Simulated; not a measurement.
# TaSnHf, PBE: a self-consistent calculation at fixed positions

Program: an electronic-structure code (development build), plane waves with its own PAW datasets. The cell is a known structure type with other elements put in, then strained and with its atoms displaced. It was generated, and needn't be a real material.

## Input

Lengths are in Å, energies in eV and positions fractional. Keys for the starting density, mixing and convergence are left out.

```yaml
crystal:
  lattice:
    - [0.066728, 3.081109, 3.099745]
    - [3.101651, 0.059941, 3.106532]
    - [3.154028, 3.140272, 0.007564]
  atoms:
    - { symbol: Ta, position: [0.497767, 0.507805, 0.49597] }
    - { symbol: Sn, position: [0.000284, 0.995473, 0.997991] }
    - { symbol: Hf, position: [0.26164, 0.240959, 0.261426] }
kpoints:
  mp_grid: { grid: [5, 5, 5], shift: [0.5, 0.0, 0.0] }
magnetization:
  spin_polarized: false
scf:
  occupations: { method: fermi_dirac }
  lower_state_search: "off"
hamiltonian:
  pseudopotentials: { kind: paw }
  xc: pbe
basis:
  ecutwfc: 420
```

## Result

- Free energy: -31673.6172 eV per cell, -10557.8724 eV per atom (its zero depends on the PAW datasets)
- Energy extrapolated to zero smearing: -31673.5435 eV per cell
- Valence electrons: 53
- k-points at the start of the run: 63
- Spin: not polarised

Electrons near each atom are the smooth valence density's integral over a sphere (radii in Å: Ta 1.40, Sn 1.40, Hf 1.40). The spheres may overlap, only waves up to 11 Å⁻¹ are summed, and the values aren't ionic charges.

| Atom | Electrons |
|---|---|
| Ta 1 | 11.47 |
| Sn 2 | 12.73 |
| Hf 3 | 24.82 |

Long-wave Fourier components of the smooth valence density, as its integral over the cell times exp(-iG·r), in electrons:

| h k l | d, Å | Re | Im |
|---|---|---|---|
| 1 1 1 | 3.621 | 3.17 | 19.9 |
| 0 0 1 | 3.610 | 0.05 | -19.5 |
| 0 1 0 | 3.528 | 2.57 | -18.6 |
| 1 0 0 | 3.518 | 0.05 | -19.3 |
| 1 1 0 | 3.099 | -2.67 | 0.27 |
| 0 1 1 | 3.093 | -2.68 | 0.45 |
| 1 0 1 | 3.079 | -2.51 | 2.93 |
| 1 1 2 | 2.225 | 23.7 | -1.80 |
| 1 2 1 | 2.194 | 23.4 | -0.27 |
| 2 1 1 | 2.184 | 23.2 | -1.91 |
| 0 1 -1 | 2.184 | 23.2 | 1.50 |
| 1 0 -1 | 2.184 | 23.4 | -0.14 |
| 1 -1 0 | 2.141 | 22.7 | -1.61 |
| 1 2 2 | 1.887 | 0.59 | -10.7 |

This state isn't known to be the ground state.
